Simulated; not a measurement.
# BaGaAg2S4, RPBE with spin-orbit coupling: a self-consistent calculation at fixed positions

Program: an electronic-structure code (development build), plane waves with its own PAW datasets. The cell is a known structure type with other elements put in, then strained and with its atoms displaced. It was generated, and needn't be a real material.

## Input

Lengths are in Å, energies in eV and positions fractional. Keys for the starting density, mixing and convergence are left out.

```yaml
crystal:
  lattice:
    - [-3.530819, 4.029392, 3.473074]
    - [3.443918, -4.021654, 3.373547]
    - [3.573559, 4.059181, -3.46391]
  atoms:
    - { symbol: Ba, position: [0.987918, 0.973414, 0.994574] }
    - { symbol: Ga, position: [0.445209, 0.959381, 0.482351] }
    - { symbol: Ag, position: [0.210183, 0.53304, 0.706501] }
    - { symbol: Ag, position: [0.818306, 0.48503, 0.330308] }
    - { symbol: S, position: [0.576506, 0.417069, 0.567738] }
    - { symbol: S, position: [0.893169, 0.01991, 0.489149] }
    - { symbol: S, position: [0.436801, 0.016467, 0.835176] }
    - { symbol: S, position: [0.128538, 0.599757, 0.149932] }
kpoints:
  mp_grid: { grid: [4, 4, 4], shift: [0.0, 0.0, 0.5] }
magnetization:
  noncollinear: true
  spin_orbit: true
scf:
  occupations: { method: fermi_dirac, width: 0.022 }
hamiltonian:
  pseudopotentials: { kind: paw_fr }
  xc: rpbe
basis:
  ecutwfc: 420
```

## Result

- Free energy: -28582.1133 eV per cell, -3572.7642 eV per atom (its zero depends on the PAW datasets)
- Energy extrapolated to zero smearing: -28582.1097 eV per cell
- Valence electrons: 85
- k-points at the start of the run: 32
- Spin: spinor wavefunctions, with every site's spin moment under 0.01 μB

Electrons near each atom are the smooth valence density's integral over a sphere (radii in Å: Ba 1.40, Ga 1.40, Ag 1.40, S 1.32). The spheres may overlap, only waves up to 11 Å⁻¹ are summed, and the values aren't ionic charges.

| Atom | Electrons |
|---|---|
| Ba 1 | 7.36 |
| Ga 2 | 12.33 |
| Ag 3 | 17.99 |
| Ag 4 | 18.00 |
| S 5 | 5.34 |
| S 6 | 5.21 |
| S 7 | 5.42 |
| S 8 | 5.46 |

Long-wave Fourier components of the smooth valence density, as its integral over the cell times exp(-iG·r), in electrons:

| h k l | d, Å | Re | Im |
|---|---|---|---|
| 0 0 1 | 5.328 | -20.7 | 2.33 |
| 1 -1 0 | 5.272 | -22.8 | -3.09 |
| 1 0 0 | 5.231 | 5.45 | -4.33 |
| 0 1 -1 | 5.219 | 7.95 | -0.73 |
| 1 0 -1 | 4.963 | -13.5 | 2.43 |
| 0 1 0 | 4.838 | -13.4 | 4.98 |
| 1 -1 1 | 4.044 | -8.31 | 5.01 |
| 1 -1 -1 | 3.508 | 31.0 | 0.55 |
| 1 1 -1 | 3.422 | 28.4 | 5.36 |
| 0 1 -2 | 3.144 | 27.9 | -5.26 |
| 2 -1 0 | 3.126 | 29.7 | 11.9 |
| 1 0 1 | 3.117 | 29.5 | -9.16 |
| 1 -2 1 | 3.089 | 25.9 | -11.5 |
| 1 0 -2 | 2.947 | 6.20 | 5.64 |

This state isn't known to be the ground state.
